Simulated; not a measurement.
# O3LaV, HSE06: a self-consistent calculation at fixed positions

Program: an electronic-structure code (development build), plane waves with its own PAW datasets. The cell matches entry 4124856 of the Crystallography Open Database, at 0.975 times its volume per atom.

## Input

Lengths are in Å, energies in eV and positions fractional. Keys for the starting density, mixing and convergence are left out.

```yaml
crystal:
  lattice:
    - [3.877646, 0.0, 0.0]
    - [0.0, 3.877646, 0.0]
    - [0.0, 0.0, 3.877646]
  atoms:
    - { symbol: O, position: [0.5, 0.5, 0.0] }
    - { symbol: O, position: [0.0, 0.5, 0.5] }
    - { symbol: O, position: [0.5, 0.0, 0.5] }
    - { symbol: La, position: [0.0, 0.0, 0.0] }
    - { symbol: V, position: [0.5, 0.5, 0.5], spin: 2.0 }
kpoints:
  mp_grid: { grid: [5, 5, 5], shift: [0, 0, 0] }
magnetization:
  spin_polarized: true
scf:
  occupations: { method: fermi_dirac, width: 0.0993 }
hamiltonian:
  pseudopotentials: { kind: paw }
  xc: hse06
basis:
  ecutwfc: 420
```

## Result

- Free energy: -10875.1831 eV per cell, -2175.0366 eV per atom (its zero depends on the PAW datasets)
- Energy extrapolated to zero smearing: -10875.1821 eV per cell
- Valence electrons: 42
- k-points at the start of the run: 10
- Spin: collinear
- Total spin moment of the cell: about 2.0 μB

Electrons near each atom are the smooth valence density's integral over a sphere (radii in Å: O 0.95, La 1.40, V 1.40). The spheres may overlap, only waves up to 11 Å⁻¹ are summed, and the values aren't ionic charges. The spin moments are the program's own, from other spheres that don't overlap.

| Atom | Electrons | Spin moment, μB |
|---|---|---|
| O 1 | 5.81 | 0.02 |
| O 2 | 5.81 | 0.02 |
| O 3 | 5.81 | 0.02 |
| La 4 | 8.04 | 0.02 |
| V 5 | 13.47 | 1.45 |

Long-wave Fourier components of the smooth valence density, as the integral over the cell of the density times exp(-iG·r), in electrons:

| h k l | d, Å | Re | Im |
|---|---|---|---|
| 0 0 1 | 3.878 | -9.13 | 0.00 |
| 0 1 0 | 3.878 | -9.13 | 0.00 |
| 1 0 0 | 3.878 | -9.13 | 0.00 |
| 0 1 1 | 2.742 | 6.88 | 0.00 |
| 0 1 -1 | 2.742 | 6.77 | 0.00 |
| 1 0 1 | 2.742 | 6.77 | 0.00 |
| 1 0 -1 | 2.742 | 6.88 | 0.00 |
| 1 1 0 | 2.742 | 6.77 | 0.00 |
| 1 -1 0 | 2.742 | 6.88 | 0.00 |
| 1 1 1 | 2.239 | 6.24 | 0.00 |
| 1 1 -1 | 2.239 | 6.24 | 0.00 |
| 1 -1 1 | 2.239 | 6.24 | 0.00 |
| 1 -1 -1 | 2.239 | 6.14 | 0.00 |
| 0 0 2 | 1.939 | 15.5 | 0.00 |

This state isn't known to be the ground state. A hybrid can settle in a wrong state on a partly filled d or f shell, so these values are doubtful.
